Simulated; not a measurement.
# H4Pd4Ba2, PBE: a self-consistent calculation at fixed positions

Program: an electronic-structure code (development build), plane waves with its own PAW datasets. The cell is a known structure type with other elements put in, at an estimated volume. It was generated, and needn't be a real material.

## Input

Lengths are in Å, energies in eV and positions fractional. Keys for the starting density, mixing and convergence are left out.

```yaml
crystal:
  lattice:
    - [4.178883, 0.0, 0.0]
    - [0.0, 4.178883, 0.0]
    - [0.0, 0.0, 10.121254]
  atoms:
    - { symbol: H, position: [0.0, 0.5, 0.867] }
    - { symbol: H, position: [0.5, 0.0, 0.133] }
    - { symbol: Pd, position: [0.0, 0.0, 0.0] }
    - { symbol: Pd, position: [0.5, 0.5, 0.0] }
    - { symbol: Pd, position: [0.0, 0.5, 0.631] }
    - { symbol: Pd, position: [0.5, 0.0, 0.369] }
    - { symbol: Ba, position: [0.0, 0.5, 0.253] }
    - { symbol: Ba, position: [0.5, 0.0, 0.747] }
    - { symbol: H, position: [0.0, 0.0, 0.5] }
    - { symbol: H, position: [0.5, 0.5, 0.5] }
kpoints:
  mp_grid: { grid: [4, 4, 2], shift: [0.0, 0.0, 0.0] }
magnetization:
  spin_polarized: false
scf:
  occupations: { method: fermi_dirac, width: 0.0303 }
  lower_state_search: "off"
hamiltonian:
  pseudopotentials: { kind: paw }
  xc: pbe
basis:
  ecutwfc: 420
```

## Result

- Free energy: -39853.2057 eV per cell, -3985.3206 eV per atom (its zero depends on the PAW datasets)
- Energy extrapolated to zero smearing: -39853.1989 eV per cell
- Valence electrons: 96
- k-points at the start of the run: 12
- Spin: not polarised

Electrons near each atom are the smooth valence density's integral over a sphere (radii in Å: H 0.66, Pd 1.40, Ba 1.40). The spheres may overlap, only waves up to 11 Å⁻¹ are summed, and the values aren't ionic charges.

| Atom | Electrons |
|---|---|
| H 1 | 0.50 |
| H 2 | 0.50 |
| Pd 3 | 17.09 |
| Pd 4 | 17.09 |
| Pd 5 | 17.07 |
| Pd 6 | 17.07 |
| Ba 7 | 7.40 |
| Ba 8 | 7.40 |
| H 9 | 0.51 |
| H 10 | 0.51 |

Long-wave Fourier components of the smooth valence density, as its integral over the cell times exp(-iG·r), in electrons:

| h k l | d, Å | Re | Im |
|---|---|---|---|
| 0 0 1 | 10.121 | 10.1 | 0.00 |
| 0 0 2 | 5.061 | 16.9 | 0.00 |
| 0 1 1 | 3.863 | 0.00 | -11.4 |
| 0 1 -1 | 3.863 | 0.00 | 11.4 |
| 1 0 1 | 3.863 | 0.00 | 11.4 |
| 1 0 -1 | 3.863 | 0.00 | -11.4 |
| 0 0 3 | 3.374 | 43.2 | 0.00 |
| 0 1 2 | 3.222 | 0.00 | 22.9 |
| 0 1 -2 | 3.222 | 0.00 | -22.9 |
| 1 0 2 | 3.222 | 0.00 | -22.9 |
| 1 0 -2 | 3.222 | 0.00 | 22.9 |
| 1 1 0 | 2.955 | -6.60 | 0.00 |
| 1 -1 0 | 2.955 | -6.60 | 0.00 |
| 1 1 1 | 2.837 | 35.5 | 0.00 |

This state isn't known to be the ground state.
